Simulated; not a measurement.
# Re2Mn2Ce, r2SCAN0: a self-consistent calculation at fixed positions

Program: an electronic-structure code (development build), plane waves with its own PAW datasets. The cell is a known structure type with other elements put in, at an estimated volume. It was generated, and needn't be a real material.

## Input

Lengths are in Å, energies in eV and positions fractional. Keys for the starting density, mixing and convergence are left out.

```yaml
crystal:
  lattice:
    - [0.0, 3.956213, 0.0]
    - [3.956213, 0.0, 0.0]
    - [1.978106, 1.978106, -5.33578]
  atoms:
    - { symbol: Re, position: [0.384, 0.384, 0.232] }
    - { symbol: Re, position: [0.616, 0.616, 0.768] }
    - { symbol: Mn, position: [0.75, 0.25, 0.5] }
    - { symbol: Mn, position: [0.25, 0.75, 0.5] }
    - { symbol: Ce, position: [0.0, 0.0, 0.0] }
kpoints:
  mp_grid: { grid: [3, 3, 2], shift: [0, 0, 0] }
magnetization:
  spin_polarized: false
scf:
  occupations: { method: fermi_dirac }
hamiltonian:
  pseudopotentials: { kind: paw }
  xc: r2scan0
basis:
  ecutwfc: 500
```

## Result

The hybrid ran on the mesh above. Its free energy and density were then corrected to a 5×5×4 mesh, by adding the change that an r2SCAN run showed between the two meshes.

- Free energy: -36140.5397 eV per cell, -7228.1079 eV per atom (its zero depends on the PAW datasets)
- Valence electrons: 72
- k-points at the start of the run: 8
- Spin: not polarised

Electrons near each atom are the smooth valence density's integral over a sphere (radii in Å: Re 1.40, Mn 1.40, Ce 1.40). The spheres may overlap, only waves up to 11 Å⁻¹ are summed, and the values aren't ionic charges.

| Atom | Electrons |
|---|---|
| Re 1 | 14.00 |
| Re 2 | 14.00 |
| Mn 3 | 15.08 |
| Mn 4 | 15.08 |
| Ce 5 | 9.31 |

Long-wave Fourier components of the smooth valence density, as its integral over the cell times exp(-iG·r), in electrons:

| h k l | d, Å | Re | Im |
|---|---|---|---|
| 0 0 1 | 5.336 | -15.0 | 0.00 |
| 0 1 0 | 3.709 | -8.82 | 0.00 |
| 0 1 1 | 3.709 | -8.81 | 0.00 |
| 1 0 0 | 3.709 | -8.82 | 0.00 |
| 1 0 1 | 3.709 | -8.81 | 0.00 |
| 1 1 1 | 2.797 | -1.06 | 0.00 |
| 1 -1 0 | 2.797 | -1.05 | 0.00 |
| 0 0 2 | 2.668 | 8.73 | 0.00 |
| 0 1 2 | 2.645 | 11.6 | 0.00 |
| 1 0 2 | 2.645 | 11.6 | 0.00 |
| 0 1 -1 | 2.645 | 11.6 | 0.00 |
| 1 0 -1 | 2.645 | 11.6 | 0.00 |
| 1 1 0 | 2.478 | 22.4 | 0.00 |
| 1 1 2 | 2.478 | 22.4 | 0.00 |

This state isn't known to be the ground state.
